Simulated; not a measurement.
# Si4Tm2, PBE: a self-consistent calculation at fixed positions

Program: an electronic-structure code (development build), plane waves with its own PAW datasets. The cell is strained, with displaced atoms. It was generated, and needn't be a real material.

## Input

Lengths are in Å, energies in eV and positions fractional. Keys for the starting density, mixing and convergence are left out.

```yaml
crystal:
  lattice:
    - [5.66711, 3.196111, -0.031006]
    - [-1.906567, 3.226475, 0.016413]
    - [-0.025596, 0.005682, 4.09064]
  atoms:
    - { symbol: Si, position: [0.153656, 0.501257, 0.476688] }
    - { symbol: Si, position: [0.670884, 0.017512, 0.495891] }
    - { symbol: Si, position: [0.325299, 0.988834, 0.563717] }
    - { symbol: Si, position: [0.827407, 0.523301, 0.51683] }
    - { symbol: Tm, position: [0.976638, 0.97489, 0.017818] }
    - { symbol: Tm, position: [0.51623, 0.503153, 0.06079] }
kpoints:
  mp_grid: { grid: [3, 5, 5], shift: [0.0, 0.5, 0.0] }
magnetization:
  spin_polarized: false
scf:
  occupations: { method: fermi_dirac }
  lower_state_search: "off"
hamiltonian:
  pseudopotentials: { kind: paw }
  xc: pbe
basis:
  ecutwfc: 420
```

## Result

- Free energy: -28367.7228 eV per cell, -4727.9538 eV per atom (its zero depends on the PAW datasets)
- Energy extrapolated to zero smearing: -28367.4684 eV per cell
- Valence electrons: 62
- k-points at the start of the run: 38
- Spin: not polarised

Electrons near each atom are the smooth valence density's integral over a sphere (radii in Å: Si 1.40, Tm 1.40). The spheres may overlap, only waves up to 11 Å⁻¹ are summed, and the values aren't ionic charges.

| Atom | Electrons |
|---|---|
| Si 1 | 3.99 |
| Si 2 | 4.13 |
| Si 3 | 3.91 |
| Si 4 | 4.25 |
| Tm 5 | 21.11 |
| Tm 6 | 21.10 |

Long-wave Fourier components of the smooth valence density, as its integral over the cell times exp(-iG·r), in electrons:

| h k l | d, Å | Re | Im |
|---|---|---|---|
| 1 0 0 | 6.505 | 0.21 | 5.37 |
| 0 0 1 | 4.090 | 27.3 | -8.28 |
| 0 1 0 | 3.747 | -0.21 | 3.38 |
| 1 0 -1 | 3.477 | -0.38 | -0.30 |
| 1 0 1 | 3.448 | 2.00 | 8.02 |
| 1 -1 0 | 3.275 | 30.3 | -1.79 |
| 2 0 0 | 3.252 | 29.1 | 1.24 |
| 1 1 0 | 3.219 | 29.3 | 2.98 |
| 0 1 1 | 2.775 | 1.23 | 6.85 |
| 0 1 -1 | 2.751 | 0.55 | -1.79 |
| 1 -1 -1 | 2.572 | 28.7 | 5.82 |
| 2 0 -1 | 2.557 | 28.7 | 8.41 |
| 1 -1 1 | 2.542 | 28.2 | -8.09 |
| 2 0 1 | 2.534 | 26.5 | -5.29 |

This state isn't known to be the ground state.
